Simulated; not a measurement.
# Sb2Be2, PBE: a self-consistent calculation at fixed positions

Program: an electronic-structure code (development build), plane waves with its own PAW datasets. The cell is a known structure type with other elements put in, then strained and with its atoms displaced. It was generated, and needn't be a real material.

## Input

Lengths are in Å, energies in eV and positions fractional. Keys for the starting density, mixing and convergence are left out.

```yaml
crystal:
  lattice:
    - [-0.008127, 3.263879, 3.267251]
    - [3.287581, 0.000767, 3.258356]
    - [3.29723, 3.264633, -0.008882]
  atoms:
    - { symbol: Sb, position: [0.535883, 0.461408, 0.482786] }
    - { symbol: Sb, position: [0.739195, 0.796738, 0.751756] }
    - { symbol: Be, position: [0.012938, 0.01184, 0.989887] }
    - { symbol: Be, position: [0.272319, 0.232088, 0.258553] }
kpoints:
  mp_grid: { grid: [5, 5, 5], shift: [0.5, 0.5, 0.0] }
magnetization:
  spin_polarized: false
scf:
  occupations: { method: fermi_dirac }
  lower_state_search: "off"
hamiltonian:
  pseudopotentials: { kind: paw }
  xc: pbe
basis:
  ecutwfc: 420
```

## Result

- Free energy: -13149.8739 eV per cell, -3287.4685 eV per atom (its zero depends on the PAW datasets)
- Energy extrapolated to zero smearing: -13149.8378 eV per cell
- Valence electrons: 34
- k-points at the start of the run: 63
- Spin: not polarised

Electrons near each atom are the smooth valence density's integral over a sphere (radii in Å: Sb 1.40, Be 1.31). The spheres may overlap, only waves up to 11 Å⁻¹ are summed, and the values aren't ionic charges.

| Atom | Electrons |
|---|---|
| Sb 1 | 13.28 |
| Sb 2 | 13.28 |
| Be 3 | 1.49 |
| Be 4 | 1.49 |

Long-wave Fourier components of the smooth valence density, as its integral over the cell times exp(-iG·r), in electrons:

| h k l | d, Å | Re | Im |
|---|---|---|---|
| 0 0 1 | 3.790 | -9.49 | 8.55 |
| 1 0 0 | 3.789 | -10.2 | 11.8 |
| 1 1 1 | 3.776 | -11.9 | -10.7 |
| 0 1 0 | 3.775 | -6.17 | 6.58 |
| 0 1 1 | 3.296 | -0.14 | 6.11 |
| 1 1 0 | 3.267 | 0.23 | 2.21 |
| 1 0 1 | 3.264 | -0.04 | -1.54 |
| 1 0 -1 | 2.327 | 13.7 | -1.76 |
| 1 1 2 | 2.320 | 13.7 | -0.12 |
| 1 -1 0 | 2.319 | 12.9 | -0.71 |
| 1 2 1 | 2.314 | 12.6 | -1.03 |
| 2 1 1 | 2.309 | 13.8 | -1.89 |
| 0 1 -1 | 2.309 | 13.7 | -0.99 |
| 0 1 2 | 1.988 | -7.05 | -8.12 |

This state isn't known to be the ground state.
